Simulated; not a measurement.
# Mo3P3Sc2Si4, PBE: a self-consistent calculation at fixed positions

Program: an electronic-structure code (development build), plane waves with its own PAW datasets. The cell is a stack of two films. It was generated, and needn't be a real material.

## Input

Lengths are in Å, energies in eV and positions fractional. Keys for the starting density, mixing and convergence are left out.

```yaml
crystal:
  lattice:
    - [3.295018, -0.009073, -0.036608]
    - [0.009403, -3.428531, 0.033574]
    - [-0.16693, -0.147727, 15.191621]
  atoms:
    - { symbol: Mo, position: [0.880731, 0.983892, 0.049311] }
    - { symbol: Mo, position: [0.862692, 0.507199, 0.20288] }
    - { symbol: Mo, position: [0.857353, 0.959352, 0.349717] }
    - { symbol: P, position: [0.410116, 0.469873, 0.099165] }
    - { symbol: P, position: [0.378258, 0.958839, 0.252068] }
    - { symbol: P, position: [0.342622, 0.499938, 0.402484] }
    - { symbol: Sc, position: [0.134366, 0.321866, 0.531633] }
    - { symbol: Sc, position: [0.653939, 0.330556, 0.768938] }
    - { symbol: Si, position: [0.106676, 0.826702, 0.680826] }
    - { symbol: Si, position: [0.584829, 0.847651, 0.917805] }
    - { symbol: Si, position: [0.664763, 0.86542, 0.613748] }
    - { symbol: Si, position: [0.037735, 0.827673, 0.849775] }
kpoints:
  mp_grid: { grid: [6, 5, 2], shift: [0.5, 0.5, 0.0] }
magnetization:
  spin_polarized: false
scf:
  occupations: { method: fermi_dirac }
  lower_state_search: "off"
hamiltonian:
  pseudopotentials: { kind: paw }
  xc: pbe
basis:
  ecutwfc: 420
```

## Result

- Free energy: -23943.9309 eV per cell, -1995.3276 eV per atom (its zero depends on the PAW datasets)
- Energy extrapolated to zero smearing: -23943.8290 eV per cell
- Valence electrons: 95
- k-points at the start of the run: 30
- Spin: not polarised

Electrons near each atom are the smooth valence density's integral over a sphere (radii in Å: Mo 1.40, P 1.39, Sc 1.40, Si 1.40). The spheres may overlap, only waves up to 11 Å⁻¹ are summed, and the values aren't ionic charges.

| Atom | Electrons |
|---|---|
| Mo 1 | 12.96 |
| Mo 2 | 13.35 |
| Mo 3 | 13.35 |
| P 4 | 5.49 |
| P 5 | 5.68 |
| P 6 | 5.15 |
| Sc 7 | 10.09 |
| Sc 8 | 10.08 |
| Si 9 | 4.50 |
| Si 10 | 4.45 |
| Si 11 | 4.47 |
| Si 12 | 4.48 |

Long-wave Fourier components of the smooth valence density, as its integral over the cell times exp(-iG·r), in electrons:

| h k l | d, Å | Re | Im |
|---|---|---|---|
| 0 0 1 | 15.187 | 0.72 | -14.9 |
| 0 0 2 | 7.593 | -7.09 | -3.61 |
| 0 0 3 | 5.062 | -0.22 | -6.89 |
| 0 0 4 | 3.797 | 5.00 | -12.9 |
| 0 1 0 | 3.428 | 2.99 | -3.69 |
| 0 1 1 | 3.358 | 10.1 | 2.81 |
| 0 1 -1 | 3.330 | -3.00 | 7.59 |
| 1 0 0 | 3.294 | 13.8 | 15.9 |
| 1 0 -1 | 3.234 | -6.49 | 19.5 |
| 1 0 1 | 3.205 | 4.15 | -0.35 |
| 0 1 2 | 3.148 | 5.27 | 6.39 |
| 0 1 -2 | 3.102 | 10.7 | -8.64 |
| 1 0 -2 | 3.047 | 6.93 | -7.37 |
| 0 0 5 | 3.037 | 6.83 | 6.10 |

This state isn't known to be the ground state.
